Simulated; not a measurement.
# F6Cr2K2, r2SCAN: a self-consistent calculation at fixed positions

Program: an electronic-structure code (development build), plane waves with its own PAW datasets. The cell is strained, with displaced atoms. It was generated, and needn't be a real material.

## Input

Lengths are in Å, energies in eV and positions fractional. Keys for the starting density, mixing and convergence are left out.

```yaml
crystal:
  lattice:
    - [-3.035413, 3.042502, 4.037445]
    - [3.036538, -3.038787, 4.035491]
    - [3.043996, 3.04737, -4.034642]
  atoms:
    - { symbol: F, position: [0.729041, 0.262301, 0.496437] }
    - { symbol: F, position: [0.26344, 0.783006, 0.528009] }
    - { symbol: Cr, position: [0.487051, 0.979684, 0.489522] }
    - { symbol: Cr, position: [0.962689, 0.487342, 0.461768] }
    - { symbol: K, position: [0.237615, 0.240793, 0.007468] }
    - { symbol: K, position: [0.787703, 0.730876, 0.010064] }
    - { symbol: F, position: [0.705056, 0.249812, 0.97981] }
    - { symbol: F, position: [0.253653, 0.268097, 0.480723] }
    - { symbol: F, position: [0.311019, 0.795223, 0.064607] }
    - { symbol: F, position: [0.747014, 0.729294, 0.493266] }
kpoints:
  mp_grid: { grid: [4, 4, 4], shift: [0.5, 0.0, 0.0] }
magnetization:
  spin_polarized: false
scf:
  occupations: { method: gaussian, width: 0.0423 }
  lower_state_search: "off"
hamiltonian:
  pseudopotentials: { kind: paw }
  xc: r2scan
basis:
  ecutwfc: 500
```

## Result

- Free energy: -14713.2927 eV per cell, -1471.3293 eV per atom (its zero depends on the PAW datasets)
- Energy extrapolated to zero smearing: -14713.2820 eV per cell
- Valence electrons: 88
- k-points at the start of the run: 32
- Spin: not polarised

Electrons near each atom are the smooth valence density's integral over a sphere (radii in Å: F 0.96, Cr 1.40, K 1.40). The spheres may overlap, only waves up to 11 Å⁻¹ are summed, and the values aren't ionic charges.

| Atom | Electrons |
|---|---|
| F 1 | 6.74 |
| F 2 | 6.77 |
| Cr 3 | 13.72 |
| Cr 4 | 13.28 |
| K 5 | 7.82 |
| K 6 | 7.81 |
| F 7 | 6.73 |
| F 8 | 6.71 |
| F 9 | 6.76 |
| F 10 | 6.74 |

Long-wave Fourier components of the smooth valence density, as its integral over the cell times exp(-iG·r), in electrons:

| h k l | d, Å | Re | Im |
|---|---|---|---|
| 1 0 0 | 4.864 | -4.04 | 1.76 |
| 0 1 -1 | 4.860 | 0.28 | -2.79 |
| 0 1 0 | 4.858 | 0.57 | 0.05 |
| 1 0 -1 | 4.856 | 2.06 | 0.09 |
| 0 0 1 | 4.309 | -22.0 | -5.90 |
| 1 -1 0 | 4.297 | -21.7 | -6.69 |
| 1 1 -1 | 4.037 | 21.2 | 0.49 |
| 1 -1 1 | 3.045 | 17.8 | 2.31 |
| 1 -1 -1 | 3.040 | 17.6 | -1.90 |
| 1 1 0 | 2.947 | -18.3 | -8.14 |
| 1 1 -2 | 2.945 | -16.9 | 2.67 |
| 2 0 -1 | 2.943 | -16.0 | -2.01 |
| 0 2 -1 | 2.941 | -17.6 | -4.69 |
| 1 0 1 | 2.583 | -1.54 | -1.90 |

This state isn't known to be the ground state.
